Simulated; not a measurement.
# S6MoBa2Tb, LDA +U: a self-consistent calculation at fixed positions

Program: an electronic-structure code (development build), plane waves with its own PAW datasets. The cell is a known structure type with other elements put in, then strained and with its atoms displaced. It was generated, and needn't be a real material.

## Input

Lengths are in Å, energies in eV and positions fractional. Keys for the starting density, mixing and convergence are left out.

```yaml
crystal:
  lattice:
    - [-0.006435, 4.947968, 4.997485]
    - [4.958137, -0.014299, 5.005349]
    - [4.933684, 4.931379, 0.010155]
  atoms:
    - { symbol: S, position: [0.711179, 0.304884, 0.277931] }
    - { symbol: S, position: [0.267956, 0.735102, 0.305447] }
    - { symbol: S, position: [0.279462, 0.725501, 0.732508] }
    - { symbol: S, position: [0.701663, 0.276122, 0.731926] }
    - { symbol: S, position: [0.296008, 0.252289, 0.699555] }
    - { symbol: S, position: [0.696599, 0.73337, 0.254555] }
    - { symbol: Mo, position: [0.537691, 0.487928, 0.49604] }
    - { symbol: Ba, position: [0.264217, 0.214116, 0.273464] }
    - { symbol: Ba, position: [0.754882, 0.748848, 0.74159] }
    - { symbol: Tb, position: [0.011454, 0.04074, 0.980721] }
kpoints:
  mp_grid: { grid: [3, 3, 3], shift: [0.5, 0.5, 0.0] }
magnetization:
  spin_polarized: false
scf:
  occupations: { method: fermi_dirac }
hamiltonian:
  pseudopotentials: { kind: paw }
  xc: lda
  hubbard:
    projectors: all-electron-ortho-atomic
    sites: [{ species: Tb, l: f, u_eff: 3.95 }]
basis:
  ecutwfc: 420
```

## Result

- Free energy: -31356.8703 eV per cell, -3135.6870 eV per atom (its zero depends on the PAW datasets)
- Energy extrapolated to zero smearing: -31356.7723 eV per cell
- Valence electrons: 89
- k-points at the start of the run: 14
- Spin: not polarised

Electrons near each atom are the smooth valence density's integral over a sphere (radii in Å: S 1.32, Mo 1.40, Ba 1.40, Tb 1.40). The spheres may overlap, only waves up to 11 Å⁻¹ are summed, and the values aren't ionic charges.

| Atom | Electrons |
|---|---|
| S 1 | 5.80 |
| S 2 | 5.42 |
| S 3 | 5.38 |
| S 4 | 5.78 |
| S 5 | 5.45 |
| S 6 | 5.64 |
| Mo 7 | 14.10 |
| Ba 8 | 7.31 |
| Ba 9 | 7.29 |
| Tb 10 | 16.86 |

Eigenvalues of the Hubbard occupation matrices (for one spin):

- Tb 10 4f: 0.02 0.04 0.17 0.99 1.00 1.00 1.00

Long-wave Fourier components of the smooth valence density, as its integral over the cell times exp(-iG·r), in electrons:

| h k l | d, Å | Re | Im |
|---|---|---|---|
| 0 1 0 | 5.750 | 1.34 | -4.39 |
| 1 0 0 | 5.738 | -2.69 | 1.01 |
| 1 1 1 | 5.728 | -1.98 | -1.85 |
| 0 0 1 | 5.712 | -2.27 | 1.82 |
| 1 1 0 | 4.996 | 22.3 | -8.10 |
| 0 1 1 | 4.949 | 22.7 | -0.43 |
| 1 0 1 | 4.947 | 23.1 | 1.42 |
| 1 2 1 | 3.522 | 23.3 | -6.35 |
| 2 1 1 | 3.516 | 24.4 | -9.44 |
| 0 1 -1 | 3.514 | 23.1 | -3.21 |
| 1 0 -1 | 3.510 | 24.2 | -3.22 |
| 1 -1 0 | 3.510 | 23.8 | -3.68 |
| 1 1 2 | 3.488 | 24.5 | 1.74 |
| 1 2 0 | 3.012 | 1.13 | -5.49 |

This state isn't known to be the ground state.
